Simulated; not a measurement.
# Ca2H2Cl2, PBE: a self-consistent calculation at fixed positions

Program: an electronic-structure code (development build), plane waves with its own PAW datasets. The cell is strained, with displaced atoms. It was generated, and needn't be a real material.

## Input

Lengths are in Å, energies in eV and positions fractional. Keys for the starting density, mixing and convergence are left out.

```yaml
crystal:
  lattice:
    - [3.969736, -0.005753, -0.031957]
    - [-0.005753, 3.890529, -0.01832]
    - [-0.056936, -0.032639, 6.962535]
  atoms:
    - { symbol: Ca, position: [0.023333, 0.517675, 0.131712] }
    - { symbol: Ca, position: [0.498725, 0.006108, 0.845075] }
    - { symbol: H, position: [0.00557, 0.000795, 0.986354] }
    - { symbol: H, position: [0.47586, 0.528921, 0.994102] }
    - { symbol: Cl, position: [0.975251, 0.5326, 0.690965] }
    - { symbol: Cl, position: [0.515778, 0.013179, 0.331826] }
kpoints:
  mp_grid: { grid: [5, 5, 3], shift: [0.0, 0.0, 0.0] }
magnetization:
  spin_polarized: false
scf:
  occupations: { method: fermi_dirac }
  lower_state_search: "off"
hamiltonian:
  pseudopotentials: { kind: paw }
  xc: pbe
basis:
  ecutwfc: 420
```

## Result

- Free energy: -5832.9298 eV per cell, -972.1550 eV per atom (its zero depends on the PAW datasets)
- Energy extrapolated to zero smearing: -5832.9298 eV per cell
- Valence electrons: 36
- k-points at the start of the run: 38
- Spin: not polarised

Electrons near each atom are the smooth valence density's integral over a sphere (radii in Å: Ca 1.40, H 0.66, Cl 1.28). The spheres may overlap, only waves up to 11 Å⁻¹ are summed, and the values aren't ionic charges.

| Atom | Electrons |
|---|---|
| Ca 1 | 8.46 |
| Ca 2 | 8.46 |
| H 3 | 0.71 |
| H 4 | 0.71 |
| Cl 5 | 6.23 |
| Cl 6 | 6.20 |

Long-wave Fourier components of the smooth valence density, as its integral over the cell times exp(-iG·r), in electrons:

| h k l | d, Å | Re | Im |
|---|---|---|---|
| 0 0 1 | 6.962 | 7.36 | 1.27 |
| 1 0 0 | 3.969 | -0.10 | 0.00 |
| 0 1 0 | 3.890 | 0.14 | 1.23 |
| 0 0 2 | 3.481 | -6.30 | 0.60 |
| 1 0 -1 | 3.473 | 2.12 | 0.75 |
| 1 0 1 | 3.424 | 0.35 | -3.31 |
| 0 1 -1 | 3.410 | -0.83 | -1.84 |
| 0 1 1 | 3.382 | -1.64 | 2.55 |
| 1 -1 0 | 2.783 | -15.0 | -0.88 |
| 1 1 0 | 2.774 | -14.9 | 2.15 |
| 1 0 -2 | 2.638 | 1.44 | 13.4 |
| 0 1 -2 | 2.606 | -2.14 | -14.0 |
| 1 0 2 | 2.596 | 0.21 | -14.2 |
| 1 1 -1 | 2.593 | -3.35 | 1.29 |

This state isn't known to be the ground state.
